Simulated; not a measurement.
# Se8Cr4K4, r2SCAN: a self-consistent calculation at fixed positions

Program: an electronic-structure code (development build), plane waves with its own PAW datasets. The cell is strained, with displaced atoms. It was generated, and needn't be a real material.

## Input

Lengths are in Å, energies in eV and positions fractional. Keys for the starting density, mixing and convergence are left out.

```yaml
crystal:
  lattice:
    - [0.007405, 7.57183, 0.053888]
    - [6.499731, -3.779501, -0.041509]
    - [-1.064145, 1.839492, -7.350974]
  atoms:
    - { symbol: Se, position: [0.371632, 0.36034, 0.17334] }
    - { symbol: Se, position: [0.360663, 0.911694, 0.194349] }
    - { symbol: Se, position: [0.851438, 0.338293, 0.180461] }
    - { symbol: Se, position: [0.875189, 0.876948, 0.181799] }
    - { symbol: Se, position: [0.105013, 0.139157, 0.851367] }
    - { symbol: Se, position: [0.173029, 0.668344, 0.79743] }
    - { symbol: Se, position: [0.609422, 0.15235, 0.782968] }
    - { symbol: Se, position: [0.609557, 0.665505, 0.808644] }
    - { symbol: Cr, position: [0.230132, 0.030747, 0.050648], spin: 3.0 }
    - { symbol: Cr, position: [0.295953, 0.50952, 0.996427], spin: 3.0 }
    - { symbol: Cr, position: [0.747368, 0.017635, 0.99035], spin: 3.0 }
    - { symbol: Cr, position: [0.715792, 0.514194, 0.005161], spin: 3.0 }
    - { symbol: K, position: [0.955368, 0.26028, 0.509497] }
    - { symbol: K, position: [0.047533, 0.77432, 0.487188] }
    - { symbol: K, position: [0.515011, 0.290163, 0.553321] }
    - { symbol: K, position: [0.471272, 0.746761, 0.493364] }
kpoints:
  mp_grid: { grid: [3, 3, 3], shift: [0.0, 0.5, 0.0] }
magnetization:
  spin_polarized: true
scf:
  occupations: { method: methfessel_paxton, width: 0.1336 }
hamiltonian:
  pseudopotentials: { kind: paw }
  xc: r2scan
basis:
  ecutwfc: 500
```

## Result

- Free energy: -63538.6648 eV per cell, -3971.1665 eV per atom (its zero depends on the PAW datasets)
- Energy extrapolated to zero smearing: -63538.6657 eV per cell
- Valence electrons: 220
- k-points at the start of the run: 14
- Spin: collinear

Electrons near each atom are the smooth valence density's integral over a sphere (radii in Å: Se 1.40, Cr 1.40, K 1.40). The spheres may overlap, only waves up to 11 Å⁻¹ are summed, and the values aren't ionic charges. The spin moments are the program's own, from other spheres that don't overlap.

| Atom | Electrons | Spin moment, μB |
|---|---|---|
| Se 1 | 15.50 | -0.07 |
| Se 2 | 15.29 | -0.05 |
| Se 3 | 15.14 | -0.11 |
| Se 4 | 15.21 | -0.10 |
| Se 5 | 15.26 | -0.10 |
| Se 6 | 15.07 | -0.11 |
| Se 7 | 15.17 | -0.09 |
| Se 8 | 15.30 | -0.07 |
| Cr 9 | 13.69 | 2.51 |
| Cr 10 | 13.29 | 2.81 |
| Cr 11 | 13.27 | 2.81 |
| Cr 12 | 13.06 | 3.05 |
| K 13 | 7.91 | 0.00 |
| K 14 | 7.89 | 0.00 |
| K 15 | 7.98 | 0.00 |
| K 16 | 7.95 | 0.00 |

Long-wave Fourier components of the smooth valence density, as its integral over the cell times exp(-iG·r), in electrons:

| h k l | d, Å | Re | Im |
|---|---|---|---|
| 0 0 1 | 7.366 | 66.0 | -0.72 |
| 1 0 0 | 6.488 | -10.0 | -3.52 |
| 0 1 0 | 6.438 | 7.44 | -5.35 |
| 1 -1 0 | 6.294 | 4.99 | 0.77 |
| 1 -1 1 | 5.591 | 9.08 | -1.66 |
| 1 0 1 | 5.237 | -4.53 | -9.33 |
| 0 1 -1 | 5.227 | 8.38 | 0.87 |
| 1 0 -1 | 4.568 | 0.27 | 5.84 |
| 0 1 1 | 4.541 | -0.96 | -13.2 |
| 1 -1 -1 | 4.251 | 28.4 | 6.55 |
| 1 1 0 | 3.766 | 20.2 | -2.20 |
| 0 0 2 | 3.683 | -5.14 | -12.9 |
| 2 -1 0 | 3.679 | -4.93 | 1.42 |
| 2 -1 1 | 3.654 | -2.30 | 4.44 |

This state isn't known to be the ground state.
